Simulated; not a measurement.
# Tm2Co4, r2SCAN: a self-consistent calculation at fixed positions

Program: an electronic-structure code (development build), plane waves with its own PAW datasets. The cell matches entry 1524487 of the Crystallography Open Database, at 0.980 times its volume per atom.

## Input

Lengths are in Å, energies in eV and positions fractional. Keys for the starting density, mixing and convergence are left out.

```yaml
crystal:
  lattice:
    - [0.0, 3.54336902, 3.54336902]
    - [3.54336902, 0.0, 3.54336902]
    - [3.54336902, 3.54336902, 0.0]
  atoms:
    - { symbol: Tm, position: [0.0, 0.0, 0.0] }
    - { symbol: Tm, position: [0.25, 0.25, 0.25] }
    - { symbol: Co, position: [0.625, 0.625, 0.625] }
    - { symbol: Co, position: [0.125, 0.625, 0.625] }
    - { symbol: Co, position: [0.625, 0.625, 0.125] }
    - { symbol: Co, position: [0.625, 0.125, 0.625] }
kpoints:
  mp_grid: { grid: [5, 5, 5], shift: [0.0, 0.0, 0.0] }
magnetization:
  spin_polarized: true
scf:
  occupations: { method: fermi_dirac }
hamiltonian:
  pseudopotentials: { kind: paw }
  xc: r2scan
basis:
  ecutwfc: 500
```

## Result

- Free energy: -46372.7073 eV per cell, -7728.7846 eV per atom (its zero depends on the PAW datasets)
- Energy extrapolated to zero smearing: -46372.5766 eV per cell
- Valence electrons: 114
- k-points at the start of the run: 63 (the crystal's symmetry wasn't imposed)
- Spin: collinear
- Total spin moment of the cell: about 8.1 μB

Electrons near each atom are the smooth valence density's integral over a sphere (radii in Å: Tm 1.40, Co 1.39). The spheres may overlap, only waves up to 11 Å⁻¹ are summed, and the values aren't ionic charges. The spin moments are the program's own, from other spheres that don't overlap.

| Atom | Electrons | Spin moment, μB |
|---|---|---|
| Tm 1 | 20.91 | 1.46 |
| Tm 2 | 20.91 | 1.46 |
| Co 3 | 16.76 | 1.57 |
| Co 4 | 16.76 | 1.57 |
| Co 5 | 16.77 | 1.57 |
| Co 6 | 16.76 | 1.57 |

Long-wave Fourier components of the smooth valence density, as its integral over the cell times exp(-iG·r), in electrons:

| h k l | d, Å | Re | Im |
|---|---|---|---|
| 0 0 1 | 4.091 | -2.03 | 2.03 |
| 0 1 0 | 4.091 | -2.03 | 2.03 |
| 1 0 0 | 4.091 | -2.03 | 2.03 |
| 1 1 1 | 4.091 | -2.03 | -2.03 |
| 1 2 1 | 2.506 | 27.8 | 0.00 |
| 2 1 1 | 2.506 | 27.8 | 0.00 |
| 0 1 -1 | 2.506 | 27.8 | 0.00 |
| 1 0 -1 | 2.506 | 27.8 | 0.00 |
| 1 1 2 | 2.506 | 27.8 | 0.00 |
| 1 -1 0 | 2.506 | 27.8 | 0.00 |
| 0 1 2 | 2.137 | 26.5 | 26.5 |
| 0 2 1 | 2.137 | 26.5 | 26.5 |
| 1 0 2 | 2.137 | 26.5 | 26.5 |
| 1 1 -1 | 2.137 | 26.5 | -26.5 |

This state isn't known to be the ground state. An open f shell has many self-consistent states, and a run often ends in a higher one.
